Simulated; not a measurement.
# Pd2Ga, a composed functional: a self-consistent calculation at fixed positions

Program: an electronic-structure code (development build), plane waves with its own PAW datasets. The cell is a crystal's, with a point defect. It was generated, and needn't be a real material.

## Input

Lengths are in Å, energies in eV and positions fractional. Keys for the starting density, mixing and convergence are left out.

```yaml
crystal:
  lattice:
    - [0.019222, 3.159762, 3.201685]
    - [3.169739, -0.005252, 3.22616]
    - [3.183029, 3.197526, -0.018542]
  atoms:
    - { symbol: Pd, position: [0.315886, 0.169484, 0.251497] }
    - { symbol: Pd, position: [0.839658, 0.749191, 0.673796] }
    - { symbol: Ga, position: [0.026473, 0.90678, 0.009963] }
kpoints:
  mp_grid: { grid: [5, 5, 5], shift: [0.5, 0.0, 0.5] }
magnetization:
  spin_polarized: false
scf:
  occupations: { method: fermi_dirac, width: 0.0551 }
  lower_state_search: "off"
hamiltonian:
  pseudopotentials: { kind: paw }
  xc: { exchange: { pbe: 0.75, slater: 0.25 }, correlation: vwn5 }
basis:
  ecutwfc: 420
```

## Result

- Free energy: -17751.2563 eV per cell, -5917.0854 eV per atom (its zero depends on the PAW datasets)
- Energy extrapolated to zero smearing: -17751.2531 eV per cell
- Valence electrons: 49
- k-points at the start of the run: 63
- Spin: not polarised

Electrons near each atom are the smooth valence density's integral over a sphere (radii in Å: Pd 1.40, Ga 1.40). The spheres may overlap, only waves up to 11 Å⁻¹ are summed, and the values aren't ionic charges.

| Atom | Electrons |
|---|---|
| Pd 1 | 17.10 |
| Pd 2 | 17.15 |
| Ga 3 | 11.96 |

Long-wave Fourier components of the smooth valence density, as the integral over the cell of the density times exp(-iG·r), in electrons:

| h k l | d, Å | Re | Im |
|---|---|---|---|
| 0 0 1 | 3.710 | 3.62 | -2.15 |
| 0 1 0 | 3.689 | 14.7 | 7.19 |
| 1 1 1 | 3.682 | 7.15 | 3.48 |
| 1 0 0 | 3.652 | 11.5 | -2.57 |
| 1 1 0 | 3.223 | -14.1 | 9.28 |
| 1 0 1 | 3.181 | -14.1 | 3.92 |
| 0 1 1 | 3.167 | -13.4 | -6.78 |
| 0 1 -1 | 2.279 | 21.7 | 4.94 |
| 1 2 1 | 2.261 | 20.6 | 10.4 |
| 1 0 -1 | 2.257 | 20.0 | -11.8 |
| 1 1 2 | 2.256 | 24.0 | 6.25 |
| 2 1 1 | 2.249 | 22.7 | -6.66 |
| 1 -1 0 | 2.233 | 18.1 | -16.7 |
| 1 1 -1 | 1.946 | 12.8 | -0.28 |

This state isn't known to be the ground state.
